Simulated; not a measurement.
# Ir2Mn5N2, PBE: a self-consistent calculation at fixed positions

Program: an electronic-structure code (development build), plane waves with its own PAW datasets. The cell is a crystal's, with a point defect. It was generated, and needn't be a real material.

## Input

Lengths are in Å, energies in eV and positions fractional. Keys for the starting density, mixing and convergence are left out.

```yaml
crystal:
  lattice:
    - [3.993676, 0.013286, -3.874593]
    - [-0.134508, 3.871866, -0.147794]
    - [3.854604, -0.282302, 3.735521]
  atoms:
    - { symbol: Ir, position: [0.001948, 0.978773, 0.015948] }
    - { symbol: Ir, position: [0.495002, 0.02349, 0.485489] }
    - { symbol: Mn, position: [0.254231, 0.514139, 0.730569] }
    - { symbol: Mn, position: [0.00084, 0.995066, 0.485778] }
    - { symbol: Mn, position: [0.521249, 0.989046, 0.004177] }
    - { symbol: Mn, position: [0.259761, 0.460533, 0.231005] }
    - { symbol: Mn, position: [0.752835, 0.508127, 0.788625] }
    - { symbol: "N", position: [0.0083, 0.528692, 0.485498] }
    - { symbol: "N", position: [0.481721, 0.507328, 0.003239] }
kpoints:
  mp_grid: { grid: [3, 5, 4], shift: [0.5, 0.0, 0.0] }
magnetization:
  spin_polarized: false
scf:
  occupations: { method: fermi_dirac }
  lower_state_search: "off"
hamiltonian:
  pseudopotentials: { kind: paw }
  xc: pbe
basis:
  ecutwfc: 420
```

## Result

- Free energy: -44130.9547 eV per cell, -4903.4394 eV per atom (its zero depends on the PAW datasets)
- Energy extrapolated to zero smearing: -44130.7155 eV per cell
- Valence electrons: 119
- k-points at the start of the run: 31
- Spin: not polarised

Electrons near each atom are the smooth valence density's integral over a sphere (radii in Å: Ir 1.40, Mn 1.40, N 1.02). The spheres may overlap, only waves up to 11 Å⁻¹ are summed, and the values aren't ionic charges.

| Atom | Electrons |
|---|---|
| Ir 1 | 15.88 |
| Ir 2 | 15.81 |
| Mn 3 | 15.08 |
| Mn 4 | 15.09 |
| Mn 5 | 15.11 |
| Mn 6 | 15.54 |
| Mn 7 | 14.93 |
| N 8 | 5.02 |
| N 9 | 5.21 |

Long-wave Fourier components of the smooth valence density, as its integral over the cell times exp(-iG·r), in electrons:

| h k l | d, Å | Re | Im |
|---|---|---|---|
| 1 0 0 | 5.562 | -0.79 | -12.9 |
| 0 0 1 | 5.343 | 3.17 | 7.99 |
| 1 0 1 | 3.915 | -18.5 | 4.02 |
| 0 1 0 | 3.856 | 4.87 | 0.64 |
| 1 0 -1 | 3.794 | 4.33 | 5.02 |
| 0 1 -1 | 3.294 | 1.49 | 16.4 |
| 1 1 0 | 3.180 | -1.43 | 15.0 |
| 1 -1 0 | 3.158 | 3.23 | 8.57 |
| 0 1 1 | 2.983 | -6.31 | -10.4 |
| 1 -1 1 | 2.850 | 14.3 | -2.67 |
| 1 1 -1 | 2.818 | -5.70 | -4.35 |
| 2 0 0 | 2.781 | 14.2 | 0.14 |
| 0 0 2 | 2.672 | 14.9 | 1.38 |
| 1 1 1 | 2.654 | 12.8 | -0.66 |

This state isn't known to be the ground state.
